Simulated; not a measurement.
# Si2Mn4Ir4, PBE: a self-consistent calculation at fixed positions

Program: an electronic-structure code (development build), plane waves with its own PAW datasets. The cell is a known structure type with other elements put in, at an estimated volume. It was generated, and needn't be a real material.

## Input

Lengths are in Å, energies in eV and positions fractional. Keys for the starting density, mixing and convergence are left out.

```yaml
crystal:
  lattice:
    - [4.387019, 2.646376, 0.0]
    - [4.387019, -2.646376, 0.0]
    - [1.176232, 0.0, -6.529379]
  atoms:
    - { symbol: Si, position: [0.5665, 0.4335, 0.75] }
    - { symbol: Si, position: [0.4335, 0.5665, 0.25] }
    - { symbol: Mn, position: [0.7246, 0.9826, 0.1404] }
    - { symbol: Mn, position: [0.0174, 0.2754, 0.3596] }
    - { symbol: Mn, position: [0.2754, 0.0174, 0.8596] }
    - { symbol: Mn, position: [0.9826, 0.7246, 0.6404] }
    - { symbol: Ir, position: [0.77281, 0.49057, 0.99005] }
    - { symbol: Ir, position: [0.50943, 0.22719, 0.50995] }
    - { symbol: Ir, position: [0.22719, 0.50943, 0.00995] }
    - { symbol: Ir, position: [0.49057, 0.77281, 0.49005] }
kpoints:
  mp_grid: { grid: [4, 4, 3], shift: [0.0, 0.0, 0.5] }
magnetization:
  spin_polarized: false
scf:
  occupations: { method: fermi_dirac }
  lower_state_search: "off"
hamiltonian:
  pseudopotentials: { kind: paw }
  xc: pbe
basis:
  ecutwfc: 420
```

## Result

- Free energy: -64602.3382 eV per cell, -6460.2338 eV per atom (its zero depends on the PAW datasets)
- Energy extrapolated to zero smearing: -64602.0119 eV per cell
- Valence electrons: 136
- k-points at the start of the run: 17
- Spin: not polarised

Electrons near each atom are the smooth valence density's integral over a sphere (radii in Å: Si 1.40, Mn 1.40, Ir 1.40). The spheres may overlap, only waves up to 11 Å⁻¹ are summed, and the values aren't ionic charges.

| Atom | Electrons |
|---|---|
| Si 1 | 5.05 |
| Si 2 | 5.05 |
| Mn 3 | 14.24 |
| Mn 4 | 14.24 |
| Mn 5 | 14.24 |
| Mn 6 | 14.24 |
| Ir 7 | 16.54 |
| Ir 8 | 16.54 |
| Ir 9 | 16.54 |
| Ir 10 | 16.54 |

Long-wave Fourier components of the smooth valence density, as its integral over the cell times exp(-iG·r), in electrons:

| h k l | d, Å | Re | Im |
|---|---|---|---|
| 0 1 0 | 4.513 | -5.96 | 0.00 |
| 1 0 0 | 4.513 | -5.96 | 0.00 |
| 1 1 0 | 4.317 | -13.0 | 0.00 |
| 0 1 1 | 3.884 | -23.3 | 0.00 |
| 1 0 1 | 3.884 | 23.3 | 0.00 |
| 0 1 -1 | 3.561 | 3.17 | 0.00 |
| 1 0 -1 | 3.561 | -3.17 | 0.00 |
| 0 0 2 | 3.265 | 31.5 | 0.00 |
| 1 1 2 | 2.859 | 39.8 | 0.00 |
| 0 1 2 | 2.770 | 1.94 | 0.00 |
| 1 0 2 | 2.770 | 1.94 | 0.00 |
| 1 -1 0 | 2.646 | -7.74 | 0.00 |
| 0 1 -2 | 2.536 | -33.7 | 0.00 |
| 1 0 -2 | 2.536 | -33.7 | 0.00 |

This state isn't known to be the ground state.
